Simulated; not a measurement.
# CsFe2In2, PBE: a self-consistent calculation at fixed positions

Program: an electronic-structure code (development build), plane waves with its own PAW datasets. The cell is a known structure type with other elements put in, then strained and with its atoms displaced. It was generated, and needn't be a real material.

## Input

Lengths are in Å, energies in eV and positions fractional. Keys for the starting density, mixing and convergence are left out.

```yaml
crystal:
  lattice:
    - [0.000217, 3.990072, 0.000173]
    - [3.989481, 0.000217, 0.000206]
    - [1.994475, 1.994829, -7.265612]
  atoms:
    - { symbol: Cs, position: [0.997084, 0.979853, 0.987121] }
    - { symbol: Fe, position: [0.750598, 0.244803, 0.500628] }
    - { symbol: Fe, position: [0.229971, 0.753023, 0.490551] }
    - { symbol: In, position: [0.37369, 0.362888, 0.260822] }
    - { symbol: In, position: [0.631028, 0.646501, 0.754107] }
kpoints:
  mp_grid: { grid: [5, 5, 3], shift: [0.0, 0.0, 0.5] }
magnetization:
  spin_polarized: false
scf:
  occupations: { method: fermi_dirac }
  lower_state_search: "off"
hamiltonian:
  pseudopotentials: { kind: paw }
  xc: pbe
basis:
  ecutwfc: 420
```

## Result

- Free energy: -25822.8429 eV per cell, -5164.5686 eV per atom (its zero depends on the PAW datasets)
- Energy extrapolated to zero smearing: -25822.6617 eV per cell
- Valence electrons: 67
- k-points at the start of the run: 38
- Spin: not polarised

Electrons near each atom are the smooth valence density's integral over a sphere (radii in Å: Cs 1.40, Fe 1.40, In 1.40). The spheres may overlap, only waves up to 11 Å⁻¹ are summed, and the values aren't ionic charges.

| Atom | Electrons |
|---|---|
| Cs 1 | 6.78 |
| Fe 2 | 15.41 |
| Fe 3 | 15.41 |
| In 4 | 11.63 |
| In 5 | 11.58 |

Long-wave Fourier components of the smooth valence density, as its integral over the cell times exp(-iG·r), in electrons:

| h k l | d, Å | Re | Im |
|---|---|---|---|
| 0 0 1 | 7.266 | -23.3 | -0.23 |
| 1 0 0 | 3.848 | -6.46 | 0.37 |
| 1 0 1 | 3.848 | -11.0 | 1.01 |
| 0 1 0 | 3.847 | -6.35 | 0.90 |
| 0 1 1 | 3.847 | -9.37 | 1.98 |
| 0 0 2 | 3.633 | 11.6 | 3.70 |
| 1 0 -1 | 3.080 | 13.6 | 0.15 |
| 0 1 -1 | 3.080 | 13.9 | 0.38 |
| 1 0 2 | 3.080 | 17.0 | -0.33 |
| 0 1 2 | 3.079 | 12.1 | -0.45 |
| 1 1 1 | 2.821 | -5.12 | -2.82 |
| 1 -1 0 | 2.821 | -5.01 | -1.26 |
| 1 1 0 | 2.630 | 21.4 | 1.82 |
| 1 1 2 | 2.630 | 24.0 | 3.08 |

This state isn't known to be the ground state.
